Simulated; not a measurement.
# Cl2SbTl, r2SCAN: a self-consistent calculation at fixed positions

Program: an electronic-structure code (development build), plane waves with its own PAW datasets. The cell is a known structure type with other elements put in, at an estimated volume. It was generated, and needn't be a real material.

## Input

Lengths are in Å, energies in eV and positions fractional. Keys for the starting density, mixing and convergence are left out.

```yaml
crystal:
  lattice:
    - [2.124715, 3.680112, 0.0]
    - [-2.124715, 3.680112, 0.0]
    - [0.0, -2.453405, 7.459474]
  atoms:
    - { symbol: Cl, position: [0.243, 0.243, 0.729] }
    - { symbol: Cl, position: [0.757, 0.757, 0.271] }
    - { symbol: Sb, position: [0.5, 0.5, 0.5] }
    - { symbol: Tl, position: [0.0, 0.0, 0.0] }
kpoints:
  mp_grid: { grid: [5, 5, 3], shift: [0.0, 0.0, 0.5] }
magnetization:
  spin_polarized: false
scf:
  occupations: { method: fermi_dirac }
  lower_state_search: "off"
hamiltonian:
  pseudopotentials: { kind: paw }
  xc: r2scan
basis:
  ecutwfc: 500
```

## Result

- Free energy: -20125.7004 eV per cell, -5031.4251 eV per atom (its zero depends on the PAW datasets)
- Energy extrapolated to zero smearing: -20125.6476 eV per cell
- Valence electrons: 42
- k-points at the start of the run: 24
- Spin: not polarised

Electrons near each atom are the smooth valence density's integral over a sphere (radii in Å: Cl 1.28, Sb 1.40, Tl 1.40). The spheres may overlap, only waves up to 11 Å⁻¹ are summed, and the values aren't ionic charges.

| Atom | Electrons |
|---|---|
| Cl 1 | 6.15 |
| Cl 2 | 6.15 |
| Sb 3 | 12.75 |
| Tl 4 | 11.15 |

Long-wave Fourier components of the smooth valence density, as its integral over the cell times exp(-iG·r), in electrons:

| h k l | d, Å | Re | Im |
|---|---|---|---|
| 0 0 1 | 7.460 | -3.60 | 0.00 |
| 0 0 2 | 3.730 | 9.97 | 0.00 |
| 0 1 0 | 3.631 | -1.46 | 0.00 |
| 1 1 -1 | 3.631 | -1.46 | 0.00 |
| 1 0 0 | 3.631 | -1.46 | 0.00 |
| 1 1 0 | 3.496 | 9.43 | 0.00 |
| 0 1 -1 | 3.496 | 9.42 | 0.00 |
| 1 0 -1 | 3.496 | 9.42 | 0.00 |
| 0 1 1 | 3.075 | 23.2 | 0.00 |
| 1 0 1 | 3.075 | 23.2 | 0.00 |
| 1 1 -2 | 3.075 | 23.2 | 0.00 |
| 1 1 1 | 2.843 | -0.45 | 0.00 |
| 0 1 -2 | 2.843 | -0.45 | 0.00 |
| 1 0 -2 | 2.843 | -0.45 | 0.00 |

This state isn't known to be the ground state.
